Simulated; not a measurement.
# La2Ni2AlC, r2SCAN: a self-consistent calculation at fixed positions

Program: an electronic-structure code (development build), plane waves with its own PAW datasets. The cell is a known structure type with other elements put in, at an estimated volume. It was generated, and needn't be a real material.

## Input

Lengths are in Å, energies in eV and positions fractional. Keys for the starting density, mixing and convergence are left out.

```yaml
crystal:
  lattice:
    - [-2.085475, 3.04844, 4.531215]
    - [4.170951, 0.0, 0.0]
    - [2.085475, 3.04844, -4.531215]
  atoms:
    - { symbol: La, position: [0.18923, 0.68923, 0.81077] }
    - { symbol: La, position: [0.81077, 0.31077, 0.18923] }
    - { symbol: Ni, position: [0.29332, 0.0, 0.29332] }
    - { symbol: Ni, position: [0.70668, 0.0, 0.70668] }
    - { symbol: Al, position: [0.5, 0.5, 0.5] }
    - { symbol: C, position: [0.0, 0.0, 0.0] }
kpoints:
  mp_grid: { grid: [4, 5, 4], shift: [0.0, 0.0, 0.0] }
magnetization:
  spin_polarized: false
scf:
  occupations: { method: fermi_dirac, width: 0.0297 }
  lower_state_search: "off"
hamiltonian:
  pseudopotentials: { kind: paw }
  xc: r2scan
basis:
  ecutwfc: 500
```

## Result

- Free energy: -25014.4522 eV per cell, -4169.0754 eV per atom (its zero depends on the PAW datasets)
- Energy extrapolated to zero smearing: -25014.4429 eV per cell
- Valence electrons: 65
- k-points at the start of the run: 27
- Spin: not polarised

Electrons near each atom are the smooth valence density's integral over a sphere (radii in Å: La 1.40, Ni 1.38, Al 1.40, C 1.06). The spheres may overlap, only waves up to 11 Å⁻¹ are summed, and the values aren't ionic charges.

| Atom | Electrons |
|---|---|
| La 1 | 8.23 |
| La 2 | 8.23 |
| Ni 3 | 18.19 |
| Ni 4 | 18.19 |
| Al 5 | 2.27 |
| C 6 | 3.95 |

Long-wave Fourier components of the smooth valence density, as its integral over the cell times exp(-iG·r), in electrons:

| h k l | d, Å | Re | Im |
|---|---|---|---|
| 0 0 1 | 5.059 | -1.63 | 0.00 |
| 1 0 0 | 5.059 | -1.63 | 0.00 |
| 1 0 -1 | 4.531 | 26.8 | 0.00 |
| 0 1 0 | 3.789 | 27.7 | 0.00 |
| 1 -1 -1 | 3.789 | 27.7 | 0.00 |
| 0 1 1 | 3.442 | -14.1 | 0.00 |
| 1 -1 0 | 3.442 | -14.1 | 0.00 |
| 1 0 1 | 3.048 | -12.2 | 0.00 |
| 0 1 -1 | 2.741 | 0.32 | 0.00 |
| 1 1 0 | 2.741 | 0.32 | 0.00 |
| 1 -1 -2 | 2.741 | 0.32 | 0.00 |
| 2 -1 -1 | 2.741 | 0.32 | 0.00 |
| 1 0 -2 | 2.707 | -11.1 | 0.00 |
| 2 0 -1 | 2.707 | -11.1 | 0.00 |

This state isn't known to be the ground state.
